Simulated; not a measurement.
# ZrIr2Ge2, r2SCAN: a self-consistent calculation at fixed positions

Program: an electronic-structure code (development build), plane waves with its own PAW datasets. The cell is a known structure type with other elements put in, then strained and with its atoms displaced. It was generated, and needn't be a real material.

## Input

Lengths are in Å, energies in eV and positions fractional. Keys for the starting density, mixing and convergence are left out.

```yaml
crystal:
  lattice:
    - [-0.026669, 3.93519, 0.036824]
    - [4.006404, -0.026669, 0.049967]
    - [1.927526, 1.908318, -4.79958]
  atoms:
    - { symbol: Zr, position: [0.973059, 0.926479, 0.016219] }
    - { symbol: Ir, position: [0.794342, 0.262965, 0.492745] }
    - { symbol: Ir, position: [0.199402, 0.763587, 0.564429] }
    - { symbol: Ge, position: [0.324121, 0.417374, 0.268514] }
    - { symbol: Ge, position: [0.594274, 0.597244, 0.795651] }
kpoints:
  mp_grid: { grid: [5, 5, 4], shift: [0.0, 0.0, 0.0] }
magnetization:
  spin_polarized: false
scf:
  occupations: { method: fermi_dirac, width: 0.0633 }
  lower_state_search: "off"
hamiltonian:
  pseudopotentials: { kind: paw }
  xc: r2scan
basis:
  ecutwfc: 500
```

## Result

- Free energy: -36698.0241 eV per cell, -7339.6048 eV per atom (its zero depends on the PAW datasets)
- Energy extrapolated to zero smearing: -36698.0102 eV per cell
- Valence electrons: 74
- k-points at the start of the run: 51
- Spin: not polarised

Electrons near each atom are the smooth valence density's integral over a sphere (radii in Å: Zr 1.40, Ir 1.40, Ge 1.40). The spheres may overlap, only waves up to 11 Å⁻¹ are summed, and the values aren't ionic charges.

| Atom | Electrons |
|---|---|
| Zr 1 | 10.05 |
| Ir 2 | 16.78 |
| Ir 3 | 16.61 |
| Ge 4 | 14.52 |
| Ge 5 | 14.05 |

Long-wave Fourier components of the smooth valence density, as its integral over the cell times exp(-iG·r), in electrons:

| h k l | d, Å | Re | Im |
|---|---|---|---|
| 0 0 1 | 4.841 | -15.6 | 3.48 |
| 0 1 0 | 3.735 | -11.7 | 4.16 |
| 1 0 0 | 3.670 | 0.42 | -2.23 |
| 0 1 1 | 3.668 | -11.0 | 7.20 |
| 1 0 1 | 3.621 | -11.7 | -0.17 |
| 1 -1 0 | 2.826 | 4.41 | 1.92 |
| 1 1 1 | 2.788 | 5.13 | 7.45 |
| 0 1 -1 | 2.545 | 15.7 | 4.19 |
| 1 0 -1 | 2.519 | 7.11 | 4.92 |
| 0 1 2 | 2.482 | 22.3 | -7.40 |
| 1 0 2 | 2.472 | 11.0 | -0.60 |
| 1 1 0 | 2.449 | 21.3 | 2.18 |
| 1 -1 1 | 2.445 | 25.9 | -2.32 |
| 1 -1 -1 | 2.436 | 14.4 | 1.27 |

This state isn't known to be the ground state.
